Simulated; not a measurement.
# Ni10Eu2, PBE: a self-consistent calculation at fixed positions

Program: an electronic-structure code (development build), plane waves with its own PAW datasets. The cell is a known structure type with other elements put in, at an estimated volume. It was generated, and needn't be a real material.

## Input

Lengths are in Å, energies in eV and positions fractional. Keys for the starting density, mixing and convergence are left out.

```yaml
crystal:
  lattice:
    - [0.0, 6.91744841, 6.91744841]
    - [3.45872421, 0.0, 3.45872421]
    - [3.45872421, 3.45872421, 0.0]
  atoms:
    - { symbol: Ni, position: [0.3125, 0.625, 0.625] }
    - { symbol: Ni, position: [0.8125, 0.625, 0.625] }
    - { symbol: Ni, position: [0.0625, 0.625, 0.625] }
    - { symbol: Ni, position: [0.5625, 0.625, 0.625] }
    - { symbol: Ni, position: [0.3125, 0.625, 0.125] }
    - { symbol: Ni, position: [0.8125, 0.625, 0.125] }
    - { symbol: Ni, position: [0.3125, 0.125, 0.625] }
    - { symbol: Ni, position: [0.8125, 0.125, 0.625] }
    - { symbol: Ni, position: [0.125, 0.25, 0.25] }
    - { symbol: Ni, position: [0.625, 0.25, 0.25] }
    - { symbol: Eu, position: [0.0, 0.0, 0.0] }
    - { symbol: Eu, position: [0.5, 0.0, 0.0] }
kpoints:
  mp_grid: { grid: [3, 5, 5], shift: [0.0, 0.0, 0.0] }
magnetization:
  spin_polarized: true
scf:
  occupations: { method: fermi_dirac }
hamiltonian:
  pseudopotentials: { kind: paw }
  xc: pbe
basis:
  ecutwfc: 420
```

## Result

- Free energy: -75930.6369 eV per cell, -6327.5531 eV per atom (its zero depends on the PAW datasets)
- Energy extrapolated to zero smearing: -75930.2132 eV per cell
- Valence electrons: 214
- k-points at the start of the run: 24
- Spin: collinear

Electrons near each atom are the smooth valence density's integral over a sphere (radii in Å: Ni 1.38, Eu 1.40). The spheres may overlap, only waves up to 11 Å⁻¹ are summed, and the values aren't ionic charges. The spin moments are the program's own, from other spheres that don't overlap.

| Atom | Electrons | Spin moment, μB |
|---|---|---|
| Ni 1 | 17.85 | -0.47 |
| Ni 2 | 17.85 | -0.47 |
| Ni 3 | 17.85 | -0.46 |
| Ni 4 | 17.85 | -0.46 |
| Ni 5 | 17.85 | -0.47 |
| Ni 6 | 17.85 | -0.47 |
| Ni 7 | 17.85 | -0.47 |
| Ni 8 | 17.85 | -0.47 |
| Ni 9 | 17.25 | -0.66 |
| Ni 10 | 17.25 | -0.66 |
| Eu 11 | 14.92 | 6.40 |
| Eu 12 | 14.92 | 6.40 |

Long-wave Fourier components of the smooth valence density, as the integral over the cell of the density times exp(-iG·r), in electrons:

| h k l | d, Å | Re | Im |
|---|---|---|---|
| 0 1 0 | 3.994 | -19.1 | 12.6 |
| 2 1 1 | 3.994 | -19.1 | -12.6 |
| 0 0 1 | 3.994 | -19.1 | 12.6 |
| 2 0 0 | 3.994 | -19.1 | 12.6 |
| 2 0 1 | 3.459 | -7.27 | 0.00 |
| 2 1 0 | 3.459 | -7.27 | 0.00 |
| 0 1 1 | 3.459 | -7.27 | 0.00 |
| 0 1 -1 | 2.446 | 39.8 | 0.00 |
| 2 1 2 | 2.446 | 39.8 | 0.00 |
| 2 2 1 | 2.446 | 39.8 | 0.00 |
| 4 1 1 | 2.446 | 39.8 | 0.00 |
| 2 -1 0 | 2.446 | 39.8 | 0.00 |
| 2 0 -1 | 2.446 | 39.8 | 0.00 |
| 2 0 2 | 2.086 | 43.2 | 52.2 |

This state isn't known to be the ground state.
